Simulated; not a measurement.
# La4, PBE: a self-consistent calculation at fixed positions

Program: an electronic-structure code (development build), plane waves with its own PAW datasets. The cell is strained, with displaced atoms. It was generated, and needn't be a real material.

## Input

Lengths are in Å, energies in eV and positions fractional. Keys for the starting density, mixing and convergence are left out.

```yaml
crystal:
  lattice:
    - [-2.669059, 0.000868, 2.667469]
    - [2.668703, -5.329583, 2.665378]
    - [2.616132, 5.278748, 2.616278]
  atoms:
    - { symbol: La, position: [0.944511, 0.984832, 0.00109] }
    - { symbol: La, position: [0.092396, 0.522918, 0.511918] }
    - { symbol: La, position: [0.521101, 0.07536, 0.502155] }
    - { symbol: La, position: [0.3858, 0.547996, 0.99341] }
kpoints:
  mp_grid: { grid: [5, 3, 3], shift: [0.0, 0.0, 0.5] }
magnetization:
  spin_polarized: false
scf:
  occupations: { method: fermi_dirac }
  lower_state_search: "off"
hamiltonian:
  pseudopotentials: { kind: paw }
  xc: pbe
basis:
  ecutwfc: 420
```

## Result

- Free energy: -24999.9893 eV per cell, -6249.9973 eV per atom (its zero depends on the PAW datasets)
- Energy extrapolated to zero smearing: -24999.8735 eV per cell
- Valence electrons: 44
- k-points at the start of the run: 23
- Spin: not polarised

Electrons near each atom are the smooth valence density's integral over a sphere (radii in Å: La 1.40). The spheres may overlap, only waves up to 11 Å⁻¹ are summed, and the values aren't ionic charges.

| Atom | Electrons |
|---|---|
| La 1 | 8.29 |
| La 2 | 8.31 |
| La 3 | 8.28 |
| La 4 | 8.32 |

Long-wave Fourier components of the smooth valence density, as its integral over the cell times exp(-iG·r), in electrons:

| h k l | d, Å | Re | Im |
|---|---|---|---|
| 0 1 0 | 6.148 | -0.51 | 0.68 |
| 0 0 1 | 6.069 | 0.02 | 1.05 |
| 0 1 -1 | 5.304 | 1.21 | 6.34 |
| 1 0 0 | 3.773 | 0.18 | -4.04 |
| 0 1 1 | 3.736 | 0.66 | 3.23 |
| 1 -1 0 | 3.217 | -1.57 | 5.24 |
| 1 1 0 | 3.215 | 1.09 | 9.07 |
| 0 2 -1 | 3.213 | 0.90 | 2.68 |
| 1 0 -1 | 3.205 | 1.18 | 0.37 |
| 1 0 1 | 3.204 | 1.82 | 0.49 |
| 0 1 -2 | 3.179 | -0.10 | 0.20 |
| 1 -1 1 | 3.075 | 13.4 | 3.88 |
| 1 1 -1 | 3.074 | 14.2 | -1.49 |
| 0 2 0 | 3.074 | 13.7 | -6.02 |

This state isn't known to be the ground state.
